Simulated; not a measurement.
# Ag3CdSe, r2SCAN: a self-consistent calculation at fixed positions

Program: an electronic-structure code (development build), plane waves with its own PAW datasets. The cell is a known structure type with other elements put in, at an estimated volume. It was generated, and needn't be a real material.

## Input

Lengths are in Å, energies in eV and positions fractional. Keys for the starting density, mixing and convergence are left out.

```yaml
crystal:
  lattice:
    - [4.667113, 0.0, 0.0]
    - [0.0, 4.667113, 0.0]
    - [0.0, 0.0, 4.667113]
  atoms:
    - { symbol: Ag, position: [0.515, 0.399, 0.016] }
    - { symbol: Ag, position: [0.016, 0.515, 0.399] }
    - { symbol: Ag, position: [0.399, 0.016, 0.515] }
    - { symbol: Cd, position: [0.0, 0.0, 0.0] }
    - { symbol: Se, position: [0.536, 0.536, 0.536] }
kpoints:
  mp_grid: { grid: [4, 4, 4], shift: [0.5, 0.5, 0.5] }
magnetization:
  spin_polarized: false
scf:
  occupations: { method: cold, width: 0.0902 }
  lower_state_search: "off"
hamiltonian:
  pseudopotentials: { kind: paw }
  xc: r2scan
basis:
  ecutwfc: 500
```

## Result

- Free energy: -36556.3780 eV per cell, -7311.2756 eV per atom (its zero depends on the PAW datasets)
- Energy extrapolated to zero smearing: -36556.3767 eV per cell
- Valence electrons: 93
- k-points at the start of the run: 12
- Spin: not polarised

Electrons near each atom are the smooth valence density's integral over a sphere (radii in Å: Ag 1.40, Cd 1.40, Se 1.40). The spheres may overlap, only waves up to 11 Å⁻¹ are summed, and the values aren't ionic charges.

| Atom | Electrons |
|---|---|
| Ag 1 | 18.24 |
| Ag 2 | 18.24 |
| Ag 3 | 18.24 |
| Cd 4 | 18.70 |
| Se 5 | 15.68 |

Long-wave Fourier components of the smooth valence density, as its integral over the cell times exp(-iG·r), in electrons:

| h k l | d, Å | Re | Im |
|---|---|---|---|
| 0 0 1 | 4.667 | -9.08 | -6.48 |
| 0 1 0 | 4.667 | -9.08 | -6.48 |
| 1 0 0 | 4.667 | -9.08 | -6.48 |
| 0 1 1 | 3.300 | 11.4 | -2.41 |
| 0 1 -1 | 3.300 | 12.4 | -17.9 |
| 1 0 1 | 3.300 | 11.4 | -2.41 |
| 1 0 -1 | 3.300 | 12.4 | 17.9 |
| 1 1 0 | 3.300 | 11.4 | -2.41 |
| 1 -1 0 | 3.300 | 12.4 | -17.9 |
| 1 1 1 | 2.695 | 36.1 | 21.2 |
| 1 1 -1 | 2.695 | 29.1 | 7.47 |
| 1 -1 1 | 2.695 | 29.1 | 7.47 |
| 1 -1 -1 | 2.695 | 29.1 | -7.47 |
| 0 0 2 | 2.334 | 41.9 | 1.82 |

This state isn't known to be the ground state.
